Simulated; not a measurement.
# H4K2N2, PBE: a self-consistent calculation at fixed positions

Program: an electronic-structure code (development build), plane waves with its own PAW datasets. The cell is strained, with displaced atoms. It was generated, and needn't be a real material.

## Input

Lengths are in Å, energies in eV and positions fractional. Keys for the starting density, mixing and convergence are left out.

```yaml
crystal:
  lattice:
    - [4.602925, -0.087885, 0.02457]
    - [-0.074815, 3.928828, 0.039291]
    - [-0.598021, 0.074362, 6.308777]
  atoms:
    - { symbol: H, position: [0.271548, 0.045512, 0.882655] }
    - { symbol: H, position: [0.712248, 0.552597, 0.122232] }
    - { symbol: H, position: [0.705833, 0.982273, 0.125493] }
    - { symbol: H, position: [0.270681, 0.482308, 0.87558] }
    - { symbol: K, position: [0.254553, 0.198884, 0.29504] }
    - { symbol: K, position: [0.748167, 0.751221, 0.724328] }
    - { symbol: "N", position: [0.270157, 0.245796, 0.774442] }
    - { symbol: "N", position: [0.702612, 0.768142, 0.219104] }
kpoints:
  mp_grid: { grid: [4, 5, 3], shift: [0.5, 0.0, 0.5] }
magnetization:
  spin_polarized: false
scf:
  occupations: { method: fermi_dirac }
  lower_state_search: "off"
hamiltonian:
  pseudopotentials: { kind: paw }
  xc: pbe
basis:
  ecutwfc: 420
```

## Result

- Free energy: -3909.3734 eV per cell, -488.6717 eV per atom (its zero depends on the PAW datasets)
- Energy extrapolated to zero smearing: -3909.3734 eV per cell
- Valence electrons: 32
- k-points at the start of the run: 30
- Spin: not polarised

Electrons near each atom are the smooth valence density's integral over a sphere (radii in Å: H 0.66, K 1.40, N 1.02). The spheres may overlap, only waves up to 11 Å⁻¹ are summed, and the values aren't ionic charges.

| Atom | Electrons |
|---|---|
| H 1 | 0.96 |
| H 2 | 0.90 |
| H 3 | 0.98 |
| H 4 | 0.79 |
| K 5 | 7.84 |
| K 6 | 7.84 |
| N 7 | 5.04 |
| N 8 | 5.13 |

Long-wave Fourier components of the smooth valence density, as its integral over the cell times exp(-iG·r), in electrons:

| h k l | d, Å | Re | Im |
|---|---|---|---|
| 0 0 1 | 6.311 | 0.73 | 0.21 |
| 1 0 0 | 4.582 | -2.72 | -0.19 |
| 0 1 0 | 3.926 | 2.60 | 0.34 |
| 1 0 -1 | 3.875 | 1.42 | -0.09 |
| 1 0 1 | 3.561 | -2.58 | 1.63 |
| 0 1 1 | 3.364 | -2.74 | -1.29 |
| 0 1 -1 | 3.304 | 1.94 | 2.77 |
| 0 0 2 | 3.155 | -16.4 | 0.89 |
| 1 -1 0 | 3.036 | 17.3 | -0.66 |
| 1 1 0 | 2.930 | -17.1 | -1.72 |
| 1 -1 -1 | 2.819 | -0.90 | 0.01 |
| 1 0 -2 | 2.713 | -6.56 | -0.64 |
| 1 1 -1 | 2.700 | 2.78 | 0.60 |
| 1 -1 1 | 2.660 | -0.42 | 1.22 |

This state isn't known to be the ground state.
